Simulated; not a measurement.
# Sr3As3Na3, PBE: a self-consistent calculation at fixed positions

Program: an electronic-structure code (development build), plane waves with its own PAW datasets. The cell is strained, with displaced atoms. It was generated, and needn't be a real material.

## Input

Lengths are in Å, energies in eV and positions fractional. Keys for the starting density, mixing and convergence are left out.

```yaml
crystal:
  lattice:
    - [3.947174, 6.753897, -0.067044]
    - [-3.887307, 6.719333, 0.010569]
    - [-0.045454, -0.019095, 4.556524]
  atoms:
    - { symbol: Sr, position: [0.582522, 0.4169, 0.49476] }
    - { symbol: Sr, position: [0.423614, 0.992925, 0.494129] }
    - { symbol: Sr, position: [0.999207, 0.586787, 0.501724] }
    - { symbol: As, position: [0.008544, 0.998524, 0.510199] }
    - { symbol: As, position: [0.334839, 0.331688, 0.995151] }
    - { symbol: As, position: [0.67075, 0.667439, 0.989998] }
    - { symbol: Na, position: [0.24688, 0.74921, 0.989374] }
    - { symbol: Na, position: [0.759792, 0.000541, 0.99339] }
    - { symbol: Na, position: [0.997405, 0.241174, 0.007137] }
kpoints:
  mp_grid: { grid: [3, 3, 4], shift: [0.5, 0.5, 0.0] }
magnetization:
  spin_polarized: false
scf:
  occupations: { method: fermi_dirac }
  lower_state_search: "off"
hamiltonian:
  pseudopotentials: { kind: paw }
  xc: pbe
basis:
  ecutwfc: 420
```

## Result

- Free energy: -29668.1339 eV per cell, -3296.4593 eV per atom (its zero depends on the PAW datasets)
- Energy extrapolated to zero smearing: -29668.1337 eV per cell
- Valence electrons: 102
- k-points at the start of the run: 19
- Spin: not polarised

Electrons near each atom are the smooth valence density's integral over a sphere (radii in Å: Sr 1.40, As 1.40, Na 1.40). The spheres may overlap, only waves up to 11 Å⁻¹ are summed, and the values aren't ionic charges.

| Atom | Electrons |
|---|---|
| Sr 1 | 8.03 |
| Sr 2 | 8.03 |
| Sr 3 | 8.03 |
| As 4 | 14.04 |
| As 5 | 14.05 |
| As 6 | 14.07 |
| Na 7 | 8.38 |
| Na 8 | 8.37 |
| Na 9 | 8.37 |

Long-wave Fourier components of the smooth valence density, as the integral over the cell of the density times exp(-iG·r), in electrons:

| h k l | d, Å | Re | Im |
|---|---|---|---|
| 1 0 0 | 6.798 | 2.91 | -0.08 |
| 0 1 0 | 6.746 | 2.94 | 0.60 |
| 1 1 0 | 6.736 | 3.06 | -0.06 |
| 0 0 1 | 4.556 | 15.4 | 2.08 |
| 1 -1 0 | 3.917 | 21.5 | 2.38 |
| 2 1 0 | 3.911 | 22.1 | -4.49 |
| 1 2 0 | 3.881 | 21.1 | 1.43 |
| 1 0 -1 | 3.822 | -10.8 | 0.36 |
| 0 1 1 | 3.798 | -12.6 | -0.17 |
| 1 1 -1 | 3.788 | -10.7 | 0.18 |
| 1 1 1 | 3.759 | -11.5 | 1.38 |
| 0 1 -1 | 3.753 | -9.96 | -0.93 |
| 1 0 1 | 3.748 | -10.9 | 1.04 |
| 2 0 0 | 3.399 | 3.75 | -0.14 |

This state isn't known to be the ground state.
